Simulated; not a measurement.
# V2Cu4Se8K2, a composed functional: a self-consistent calculation at fixed positions

Program: an electronic-structure code (development build), plane waves with its own PAW datasets. The cell is a slab in vacuum. It was generated, and needn't be a real material.

## Input

Lengths are in Å, energies in eV and positions fractional. Keys for the starting density, mixing and convergence are left out.

```yaml
crystal:
  lattice:
    - [5.802246, 0.0, 0.0]
    - [0.860209, 7.547212, 0.0]
    - [0.0, 0.0, 16.823854]
  atoms:
    - { symbol: V, position: [0.339032, 0.25569, 0.472219] }
    - { symbol: V, position: [0.810298, 0.756935, 0.181163] }
    - { symbol: Cu, position: [0.861007, 0.276225, 0.469069] }
    - { symbol: Cu, position: [0.340067, 0.745306, 0.181085] }
    - { symbol: Cu, position: [0.783455, 0.490034, 0.068449] }
    - { symbol: Cu, position: [0.80532, 0.975926, 0.057519] }
    - { symbol: Se, position: [0.086036, 0.238469, 0.060069] }
    - { symbol: Se, position: [0.049132, 0.730001, 0.059702] }
    - { symbol: Se, position: [0.113583, 0.513038, 0.468014] }
    - { symbol: Se, position: [0.592557, 0.503015, 0.188064] }
    - { symbol: Se, position: [0.08765, 0.005362, 0.463893] }
    - { symbol: Se, position: [0.568745, 0.01605, 0.175109] }
    - { symbol: Se, position: [0.581926, 0.254635, 0.362702] }
    - { symbol: Se, position: [0.073824, 0.758872, 0.284029] }
    - { symbol: K, position: [0.074439, 0.261733, 0.261613] }
    - { symbol: K, position: [0.605931, 0.770005, 0.393725] }
kpoints:
  mp_grid: { grid: [3, 3, 1], shift: [0.5, 0.5, 0.0] }
magnetization:
  spin_polarized: false
scf:
  occupations: { method: fermi_dirac }
  lower_state_search: "off"
hamiltonian:
  pseudopotentials: { kind: paw }
  xc: { exchange: slater, correlation: pbe }
basis:
  ecutwfc: 420
```

## Result

- Free energy: -77479.8199 eV per cell, -4842.4887 eV per atom (its zero depends on the PAW datasets)
- Energy extrapolated to zero smearing: -77479.6549 eV per cell
- Valence electrons: 248
- k-points at the start of the run: 5
- Spin: not polarised

Electrons near each atom are the smooth valence density's integral over a sphere (radii in Å: V 1.40, Cu 1.40, Se 1.40, K 1.40). The spheres may overlap, only waves up to 11 Å⁻¹ are summed, and the values aren't ionic charges.

| Atom | Electrons |
|---|---|
| V 1 | 12.20 |
| V 2 | 12.45 |
| Cu 3 | 18.55 |
| Cu 4 | 18.72 |
| Cu 5 | 18.46 |
| Cu 6 | 18.50 |
| Se 7 | 14.76 |
| Se 8 | 15.07 |
| Se 9 | 15.05 |
| Se 10 | 15.14 |
| Se 11 | 14.92 |
| Se 12 | 15.05 |
| Se 13 | 14.98 |
| Se 14 | 15.05 |
| K 15 | 7.79 |
| K 16 | 7.78 |

Long-wave Fourier components of the smooth valence density, as its integral over the cell times exp(-iG·r), in electrons:

| h k l | d, Å | Re | Im |
|---|---|---|---|
| 0 0 1 | 16.824 | 7.52 | -137 |
| 0 0 2 | 8.412 | 41.8 | -38.6 |
| 0 1 0 | 7.547 | -3.56 | 1.06 |
| 0 1 1 | 6.886 | 24.4 | 44.0 |
| 0 1 -1 | 6.886 | -17.8 | 40.5 |
| 1 0 0 | 5.765 | 35.0 | 20.1 |
| 0 1 2 | 5.618 | 33.5 | -43.2 |
| 0 1 -2 | 5.618 | -34.2 | -45.4 |
| 0 0 3 | 5.608 | -51.1 | -70.0 |
| 1 0 1 | 5.454 | 15.1 | 31.7 |
| 1 0 -1 | 5.454 | -11.1 | 27.5 |
| 1 1 0 | 4.854 | 10.9 | 3.90 |
| 1 0 2 | 4.755 | 70.2 | 4.96 |
| 1 0 -2 | 4.755 | 32.3 | 7.39 |

This state isn't known to be the ground state.
